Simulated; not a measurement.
# Ge2Hf2S2Si2Se2Zr2, PBE: a self-consistent calculation at fixed positions

Program: an electronic-structure code (development build), plane waves with its own PAW datasets. The cell is a stack of two films. It was generated, and needn't be a real material.

## Input

Lengths are in Å, energies in eV and positions fractional. Keys for the starting density, mixing and convergence are left out.

```yaml
crystal:
  lattice:
    - [3.591951, -0.000862, -0.016427]
    - [-0.001943, 8.126165, 2.2e-05]
    - [-0.035131, 2.1e-05, 7.757321]
  atoms:
    - { symbol: Ge, position: [0.360367, 0.514174, 0.089049] }
    - { symbol: Ge, position: [0.815084, 0.511953, 0.307736] }
    - { symbol: Hf, position: [0.805315, 0.819477, 0.127697] }
    - { symbol: Hf, position: [0.297297, 0.235792, 0.315866] }
    - { symbol: S, position: [0.796394, 0.182255, 0.083832] }
    - { symbol: S, position: [0.380876, 0.897975, 0.363488] }
    - { symbol: Si, position: [0.573193, 0.401841, 0.864823] }
    - { symbol: Si, position: [0.17924, 0.402103, 0.58345] }
    - { symbol: Se, position: [0.711709, 0.045702, 0.589624] }
    - { symbol: Se, position: [0.119471, 0.780379, 0.863781] }
    - { symbol: Zr, position: [0.571601, 0.708072, 0.620036] }
    - { symbol: Zr, position: [0.010494, 0.158845, 0.824238] }
kpoints:
  mp_grid: { grid: [5, 3, 3], shift: [0.0, 0.5, 0.0] }
magnetization:
  spin_polarized: false
scf:
  occupations: { method: fermi_dirac }
  lower_state_search: "off"
hamiltonian:
  pseudopotentials: { kind: paw }
  xc: pbe
basis:
  ecutwfc: 420
```

## Result

- Free energy: -62417.2170 eV per cell, -5201.4348 eV per atom (its zero depends on the PAW datasets)
- Energy extrapolated to zero smearing: -62417.1433 eV per cell
- Valence electrons: 156
- k-points at the start of the run: 23
- Spin: not polarised

Electrons near each atom are the smooth valence density's integral over a sphere (radii in Å: Ge 1.40, Hf 1.40, S 1.32, Si 1.40, Se 1.40, Zr 1.40). The spheres may overlap, only waves up to 11 Å⁻¹ are summed, and the values aren't ionic charges.

| Atom | Electrons |
|---|---|
| Ge 1 | 13.39 |
| Ge 2 | 13.17 |
| Hf 3 | 24.01 |
| Hf 4 | 24.02 |
| S 5 | 5.75 |
| S 6 | 5.54 |
| Si 7 | 3.68 |
| Si 8 | 3.36 |
| Se 9 | 15.38 |
| Se 10 | 15.36 |
| Zr 11 | 10.02 |
| Zr 12 | 10.63 |

Long-wave Fourier components of the smooth valence density, as its integral over the cell times exp(-iG·r), in electrons:

| h k l | d, Å | Re | Im |
|---|---|---|---|
| 0 1 0 | 8.126 | 7.41 | 6.17 |
| 0 0 1 | 7.757 | 8.10 | -25.2 |
| 0 1 1 | 5.611 | -15.9 | 35.7 |
| 0 1 -1 | 5.611 | 3.71 | 6.18 |
| 0 2 0 | 4.063 | -22.5 | -0.35 |
| 0 0 2 | 3.878 | -16.3 | -7.50 |
| 0 2 1 | 3.599 | 1.26 | 16.2 |
| 0 2 -1 | 3.599 | -24.0 | 12.0 |
| 1 0 0 | 3.592 | 2.83 | 7.51 |
| 0 1 2 | 3.500 | 27.7 | 4.36 |
| 0 1 -2 | 3.500 | -20.0 | 17.1 |
| 1 -1 0 | 3.286 | 29.6 | 5.78 |
| 1 1 0 | 3.285 | -13.9 | 19.5 |
| 1 0 -1 | 3.271 | 16.2 | -9.86 |

This state isn't known to be the ground state.
